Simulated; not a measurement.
# F6TiRb2K, a composed functional: a self-consistent calculation at fixed positions

Program: an electronic-structure code (development build), plane waves with its own PAW datasets. The cell is disordered. It was generated, and needn't be a real material.

## Input

Lengths are in Å, energies in eV and positions fractional. Keys for the starting density, mixing and convergence are left out.

```yaml
crystal:
  lattice:
    - [6.69847, -0.620886, -0.37036]
    - [0.09102, 4.45751, -0.767098]
    - [-0.213346, 0.505839, 5.991662]
  atoms:
    - { symbol: F, position: [0.778956, 0.954137, 0.713372] }
    - { symbol: F, position: [0.36959, 0.029316, 0.113725] }
    - { symbol: F, position: [0.200486, 0.460838, 0.20518] }
    - { symbol: F, position: [0.767636, 0.075521, 0.460461] }
    - { symbol: F, position: [0.744394, 0.57257, 0.601606] }
    - { symbol: F, position: [0.983896, 0.471907, 0.353672] }
    - { symbol: Ti, position: [0.121495, 0.379909, 0.753162] }
    - { symbol: Rb, position: [0.979777, 0.94555, 0.122635] }
    - { symbol: Rb, position: [0.409215, 0.838867, 0.516152] }
    - { symbol: K, position: [0.587444, 0.40392, 0.943729] }
kpoints:
  mp_grid: { grid: [3, 4, 3], shift: [0.5, 0.5, 0.0] }
magnetization:
  spin_polarized: false
scf:
  occupations: { method: gaussian, width: 0.016 }
  lower_state_search: "off"
hamiltonian:
  pseudopotentials: { kind: paw }
  xc: { exchange: rpw86, correlation: pbe }
basis:
  ecutwfc: 420
```

## Result

- Free energy: -15568.5190 eV per cell, -1556.8519 eV per atom (its zero depends on the PAW datasets)
- Energy extrapolated to zero smearing: -15568.5175 eV per cell
- Valence electrons: 81
- k-points at the start of the run: 18
- Spin: not polarised

Electrons near each atom are the smooth valence density's integral over a sphere (radii in Å: F 0.96, Ti 1.40, Rb 1.40, K 1.40). The spheres may overlap, only waves up to 11 Å⁻¹ are summed, and the values aren't ionic charges.

| Atom | Electrons |
|---|---|
| F 1 | 6.63 |
| F 2 | 6.65 |
| F 3 | 6.63 |
| F 4 | 6.60 |
| F 5 | 6.61 |
| F 6 | 6.61 |
| Ti 7 | 10.28 |
| Rb 8 | 7.53 |
| Rb 9 | 7.51 |
| K 10 | 7.86 |

Long-wave Fourier components of the smooth valence density, as the integral over the cell of the density times exp(-iG·r), in electrons:

| h k l | d, Å | Re | Im |
|---|---|---|---|
| 1 0 0 | 6.688 | 7.91 | 3.15 |
| 0 0 1 | 5.962 | -5.25 | 0.96 |
| 1 0 -1 | 4.699 | 7.81 | -8.02 |
| 0 1 0 | 4.496 | -3.22 | -4.92 |
| 1 0 1 | 4.238 | -13.9 | -14.6 |
| 1 -1 0 | 3.859 | -3.98 | 10.9 |
| 0 1 -1 | 3.762 | -0.16 | -3.37 |
| 1 1 0 | 3.615 | -11.1 | 2.84 |
| 0 1 1 | 3.438 | 1.26 | -9.64 |
| 2 0 0 | 3.344 | -6.79 | -0.56 |
| 1 1 -1 | 3.288 | 3.96 | 5.54 |
| 1 -1 1 | 3.270 | 4.91 | -3.41 |
| 1 -1 -1 | 3.210 | 14.2 | -19.8 |
| 2 0 -1 | 3.055 | -0.01 | 2.08 |

This state isn't known to be the ground state.
